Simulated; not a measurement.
# LuS2Rb, r2SCAN: a self-consistent calculation at fixed positions

Program: an electronic-structure code (development build), plane waves with its own PAW datasets. The cell matches entry 4030790 of the Crystallography Open Database, at 0.976 times its volume per atom.

## Input

Lengths are in Å, energies in eV and positions fractional. Keys for the starting density, mixing and convergence are left out.

```yaml
crystal:
  lattice:
    - [1.979532, 3.428643, 0.0]
    - [-1.979532, 3.428643, 0.0]
    - [0.0, -2.285762, 7.551753]
  atoms:
    - { symbol: Lu, position: [0.5, 0.5, 0.5] }
    - { symbol: S, position: [0.2303, 0.2303, 0.6909] }
    - { symbol: S, position: [0.7697, 0.7697, 0.3091] }
    - { symbol: Rb, position: [0.0, 0.0, 0.0] }
kpoints:
  mp_grid: { grid: [5, 5, 3], shift: [0.0, 0.0, 0.0] }
magnetization:
  spin_polarized: false
scf:
  occupations: { method: fermi_dirac }
  lower_state_search: "off"
hamiltonian:
  pseudopotentials: { kind: paw }
  xc: r2scan
basis:
  ecutwfc: 500
```

## Result

- Free energy: -19841.7572 eV per cell, -4960.4393 eV per atom (its zero depends on the PAW datasets)
- Energy extrapolated to zero smearing: -19841.7572 eV per cell
- Valence electrons: 46
- k-points at the start of the run: 24
- Spin: not polarised

Electrons near each atom are the smooth valence density's integral over a sphere (radii in Å: Lu 1.40, S 1.32, Rb 1.40). The spheres may overlap, only waves up to 11 Å⁻¹ are summed, and the values aren't ionic charges.

| Atom | Electrons |
|---|---|
| Lu 1 | 22.81 |
| S 2 | 5.45 |
| S 3 | 5.45 |
| Rb 4 | 7.50 |

Long-wave Fourier components of the smooth valence density, as its integral over the cell times exp(-iG·r), in electrons:

| h k l | d, Å | Re | Im |
|---|---|---|---|
| 0 0 1 | 7.552 | -19.3 | 0.00 |
| 0 0 2 | 3.776 | 19.0 | 0.00 |
| 1 1 -1 | 3.390 | -12.6 | 0.00 |
| 0 1 0 | 3.390 | -12.6 | 0.00 |
| 1 0 0 | 3.390 | -12.6 | 0.00 |
| 1 1 0 | 3.282 | 16.6 | 0.00 |
| 0 1 -1 | 3.282 | 16.6 | 0.00 |
| 1 0 -1 | 3.282 | 16.6 | 0.00 |
| 0 1 1 | 2.933 | 25.6 | 0.00 |
| 1 0 1 | 2.933 | 25.6 | 0.00 |
| 1 1 -2 | 2.933 | 25.6 | 0.00 |
| 0 1 -2 | 2.734 | -9.95 | 0.00 |
| 1 0 -2 | 2.734 | -9.95 | 0.00 |
| 1 1 1 | 2.734 | -9.95 | 0.00 |

This state isn't known to be the ground state.
